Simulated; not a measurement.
# Mg6Sb4, r2SCAN: a self-consistent calculation at fixed positions

Program: an electronic-structure code (development build), plane waves with its own PAW datasets. The cell is a known structure type with other elements put in, then strained and with its atoms displaced. It was generated, and needn't be a real material.

## Input

Lengths are in Å, energies in eV and positions fractional. Keys for the starting density, mixing and convergence are left out.

```yaml
crystal:
  lattice:
    - [6.503682, -0.063609, 0.043624]
    - [-0.063609, 6.529696, 0.016729]
    - [0.043624, 0.016729, 6.515291]
  atoms:
    - { symbol: Mg, position: [0.050608, 0.484478, 0.514121] }
    - { symbol: Mg, position: [0.994037, 0.492479, 0.00369] }
    - { symbol: Mg, position: [0.442077, 0.992589, 0.530299] }
    - { symbol: Mg, position: [0.987223, 0.965801, 0.469597] }
    - { symbol: Mg, position: [0.498685, 0.016754, 0.042404] }
    - { symbol: Mg, position: [0.455207, 0.44741, 0.974667] }
    - { symbol: Sb, position: [0.273397, 0.264393, 0.253908] }
    - { symbol: Sb, position: [0.281752, 0.770794, 0.787379] }
    - { symbol: Sb, position: [0.719312, 0.788024, 0.235212] }
    - { symbol: Sb, position: [0.784945, 0.25773, 0.729997] }
kpoints:
  mp_grid: { grid: [3, 3, 3], shift: [0.5, 0.5, 0.5] }
magnetization:
  spin_polarized: false
scf:
  occupations: { method: fermi_dirac }
  lower_state_search: "off"
hamiltonian:
  pseudopotentials: { kind: paw }
  xc: r2scan
basis:
  ecutwfc: 500
```

## Result

- Free energy: -37556.1028 eV per cell, -3755.6103 eV per atom (its zero depends on the PAW datasets)
- Energy extrapolated to zero smearing: -37556.0971 eV per cell
- Valence electrons: 120
- k-points at the start of the run: 14
- Spin: not polarised

Electrons near each atom are the smooth valence density's integral over a sphere (radii in Å: Mg 1.40, Sb 1.40). The spheres may overlap, only waves up to 11 Å⁻¹ are summed, and the values aren't ionic charges.

| Atom | Electrons |
|---|---|
| Mg 1 | 8.91 |
| Mg 2 | 8.86 |
| Mg 3 | 9.04 |
| Mg 4 | 8.90 |
| Mg 5 | 9.18 |
| Mg 6 | 9.04 |
| Sb 7 | 13.47 |
| Sb 8 | 13.40 |
| Sb 9 | 13.33 |
| Sb 10 | 13.30 |

Long-wave Fourier components of the smooth valence density, as its integral over the cell times exp(-iG·r), in electrons:

| h k l | d, Å | Re | Im |
|---|---|---|---|
| 0 1 0 | 6.529 | 3.34 | -3.17 |
| 0 0 1 | 6.515 | 2.28 | -0.77 |
| 1 0 0 | 6.502 | -3.80 | -7.48 |
| 1 -1 0 | 4.653 | -16.2 | 5.61 |
| 1 0 1 | 4.634 | -15.8 | 2.69 |
| 0 1 1 | 4.624 | -14.5 | -4.40 |
| 0 1 -1 | 4.599 | -15.4 | 5.11 |
| 1 0 -1 | 4.572 | -17.6 | -2.77 |
| 1 1 0 | 4.563 | -17.9 | 2.02 |
| 1 -1 1 | 3.797 | -0.15 | -41.6 |
| 1 -1 -1 | 3.776 | -2.44 | 40.5 |
| 1 1 1 | 3.761 | 8.18 | 43.7 |
| 1 1 -1 | 3.714 | -10.8 | -37.0 |
| 0 2 0 | 3.264 | 4.67 | 18.4 |

This state isn't known to be the ground state.
